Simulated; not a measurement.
# Pd, PBE: a self-consistent calculation at fixed positions

Program: an electronic-structure code (development build), plane waves with its own PAW datasets. The cell is a known structure type with other elements put in, then strained and with its atoms displaced. It was generated, and needn't be a real material.

## Input

Lengths are in Å, energies in eV and positions fractional. Keys for the starting density, mixing and convergence are left out.

```yaml
crystal:
  lattice:
    - [0.008328, 2.045702, 1.978506]
    - [2.027325, 0.005044, 1.98179]
    - [1.979576, 2.001238, 0.052793]
  atoms:
    - { symbol: Pd, position: [0.981531, 0.005873, 0.026815] }
kpoints:
  mp_grid: { grid: [8, 8, 8], shift: [0.0, 0.0, 0.5] }
magnetization:
  spin_polarized: false
scf:
  occupations: { method: fermi_dirac }
  lower_state_search: "off"
hamiltonian:
  pseudopotentials: { kind: paw }
  xc: pbe
basis:
  ecutwfc: 420
```

## Result

- Free energy: -6972.8731 eV per cell, -6972.8731 eV per atom (its zero depends on the PAW datasets)
- Energy extrapolated to zero smearing: -6972.8388 eV per cell
- Valence electrons: 18
- k-points at the start of the run: 256
- Spin: not polarised

Electrons near each atom are the smooth valence density's integral over a sphere (radii in Å: Pd 1.40). The spheres may overlap, only waves up to 11 Å⁻¹ are summed, and the values aren't ionic charges.

| Atom | Electrons |
|---|---|
| Pd 1 | 17.24 |

Long-wave Fourier components of the smooth valence density, as its integral over the cell times exp(-iG·r), in electrons:

| h k l | d, Å | Re | Im |
|---|---|---|---|
| 1 1 1 | 2.325 | 9.00 | -0.81 |
| 0 1 0 | 2.316 | 8.99 | -0.33 |
| 1 0 0 | 2.310 | 8.91 | 1.04 |
| 0 0 1 | 2.243 | 8.52 | -1.45 |
| 1 0 1 | 2.020 | 7.50 | -0.39 |
| 0 1 1 | 1.998 | 7.24 | -1.51 |
| 1 1 0 | 1.953 | 7.12 | 0.56 |
| 1 -1 0 | 1.435 | 3.73 | 0.57 |
| 2 1 1 | 1.422 | 3.67 | 0.10 |
| 1 2 1 | 1.417 | 3.61 | -0.46 |
| 1 1 2 | 1.407 | 3.45 | -0.91 |
| 0 1 -1 | 1.387 | 3.39 | 0.45 |
| 1 0 -1 | 1.377 | 3.21 | 0.94 |
| 2 0 1 | 1.225 | 2.23 | 0.14 |

This state isn't known to be the ground state.
